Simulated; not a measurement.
# MgDy, r2SCAN: a self-consistent calculation at fixed positions

Program: an electronic-structure code (development build), plane waves with its own PAW datasets. The cell is a known structure type with other elements put in, at an estimated volume. It was generated, and needn't be a real material.

## Input

Lengths are in Å, energies in eV and positions fractional. Keys for the starting density, mixing and convergence are left out.

```yaml
crystal:
  lattice:
    - [3.743702, 0.0, 0.0]
    - [0.0, 3.743702, 0.0]
    - [0.0, 0.0, 3.743702]
  atoms:
    - { symbol: Mg, position: [0.0, 0.0, 0.0] }
    - { symbol: Dy, position: [0.5, 0.5, 0.5] }
kpoints:
  mp_grid: { grid: [5, 5, 5], shift: [0.0, 0.0, 0.0] }
magnetization:
  spin_polarized: false
scf:
  occupations: { method: fermi_dirac }
  lower_state_search: standard
hamiltonian:
  pseudopotentials: { kind: paw }
  xc: r2scan
basis:
  ecutwfc: 500
```

## Result

- Free energy: -12540.0747 eV per cell, -6270.0373 eV per atom (its zero depends on the PAW datasets)
- Energy extrapolated to zero smearing: -12539.9189 eV per cell
- Valence electrons: 30
- k-points at the start of the run: 63 (the crystal's symmetry wasn't imposed)
- Spin: not polarised

Electrons near each atom are the smooth valence density's integral over a sphere (radii in Å: Mg 1.40, Dy 1.40). The spheres may overlap, only waves up to 11 Å⁻¹ are summed, and the values aren't ionic charges.

| Atom | Electrons |
|---|---|
| Mg 1 | 9.01 |
| Dy 2 | 17.84 |

Long-wave Fourier components of the smooth valence density, as its integral over the cell times exp(-iG·r), in electrons:

| h k l | d, Å | Re | Im |
|---|---|---|---|
| 0 0 1 | 3.744 | -6.62 | 0.00 |
| 0 1 0 | 3.744 | -6.62 | 0.00 |
| 1 0 0 | 3.744 | -6.62 | 0.00 |
| 0 1 1 | 2.647 | 18.1 | 0.00 |
| 0 1 -1 | 2.647 | 18.1 | 0.00 |
| 1 0 1 | 2.647 | 18.1 | 0.00 |
| 1 0 -1 | 2.647 | 18.1 | 0.00 |
| 1 1 0 | 2.647 | 18.1 | 0.00 |
| 1 -1 0 | 2.647 | 18.1 | 0.00 |
| 1 1 1 | 2.161 | -3.61 | 0.00 |
| 1 1 -1 | 2.161 | -3.61 | 0.00 |
| 1 -1 1 | 2.161 | -3.61 | 0.00 |
| 1 -1 -1 | 2.161 | -3.61 | 0.00 |
| 0 0 2 | 1.872 | 13.5 | 0.00 |

This state isn't known to be the ground state.
